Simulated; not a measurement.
# Cu2La2Se2O2, r2SCAN +U: a self-consistent calculation at fixed positions

Program: an electronic-structure code (development build), plane waves with its own PAW datasets. The cell matches entry 1532344 of the Crystallography Open Database, at 0.984 times its volume per atom.

## Input

Lengths are in Å, energies in eV and positions fractional. Keys for the starting density, mixing and convergence are left out.

```yaml
crystal:
  lattice:
    - [4.04458484, 0.0, 0.0]
    - [0.0, 4.04458484, 0.0]
    - [0.0, 0.0, 8.74875468]
  atoms:
    - { symbol: Cu, position: [0.25, 0.75, 0.5] }
    - { symbol: Cu, position: [0.75, 0.25, 0.5] }
    - { symbol: La, position: [0.25, 0.25, 0.1398] }
    - { symbol: La, position: [0.75, 0.75, 0.8602] }
    - { symbol: Se, position: [0.25, 0.25, 0.6698] }
    - { symbol: Se, position: [0.75, 0.75, 0.3302] }
    - { symbol: O, position: [0.25, 0.75, 0.0] }
    - { symbol: O, position: [0.75, 0.25, 0.0] }
kpoints:
  mp_grid: { grid: [5, 5, 2], shift: [0.0, 0.0, 0.5] }
magnetization:
  spin_polarized: false
scf:
  occupations: { method: fermi_dirac, width: 0.0116 }
hamiltonian:
  pseudopotentials: { kind: paw }
  xc: r2scan
  hubbard:
    projectors: all-electron-ortho-atomic
    sites: [{ species: Cu, l: d, u_eff: 3.53 }]
basis:
  ecutwfc: 500
```

## Result

- Free energy: -37897.3469 eV per cell, -4737.1684 eV per atom (its zero depends on the PAW datasets)
- Energy extrapolated to zero smearing: -37897.3469 eV per cell
- Valence electrons: 104
- k-points at the start of the run: 6
- Spin: not polarised

Electrons near each atom are the smooth valence density's integral over a sphere (radii in Å: Cu 1.40, La 1.40, Se 1.40, O 0.95). The spheres may overlap, only waves up to 11 Å⁻¹ are summed, and the values aren't ionic charges.

| Atom | Electrons |
|---|---|
| Cu 1 | 18.49 |
| Cu 2 | 18.49 |
| La 3 | 8.31 |
| La 4 | 8.31 |
| Se 5 | 15.20 |
| Se 6 | 15.20 |
| O 7 | 5.77 |
| O 8 | 5.77 |

Eigenvalues of the Hubbard occupation matrices (for one spin):

- Cu 1 3d: 0.98 0.98 0.99 0.99 0.99
- Cu 2 3d: 0.98 0.98 0.99 0.99 0.99

Long-wave Fourier components of the smooth valence density, as its integral over the cell times exp(-iG·r), in electrons:

| h k l | d, Å | Re | Im |
|---|---|---|---|
| 0 0 1 | 8.749 | -27.4 | 0.00 |
| 0 0 2 | 4.374 | 27.5 | 0.00 |
| 0 1 1 | 3.671 | 13.2 | 0.00 |
| 0 1 -1 | 3.671 | -13.2 | 0.00 |
| 1 0 1 | 3.671 | 13.2 | 0.00 |
| 1 0 -1 | 3.671 | -13.2 | 0.00 |
| 0 1 2 | 2.970 | -26.1 | 0.00 |
| 0 1 -2 | 2.970 | 26.1 | 0.00 |
| 1 0 2 | 2.970 | -26.1 | 0.00 |
| 1 0 -2 | 2.970 | 26.1 | 0.00 |
| 0 0 3 | 2.916 | -5.22 | 0.00 |
| 1 1 0 | 2.860 | 8.99 | 0.00 |
| 1 -1 0 | 2.860 | -8.99 | 0.00 |
| 1 1 1 | 2.718 | -13.8 | 0.00 |

This state isn't known to be the ground state.
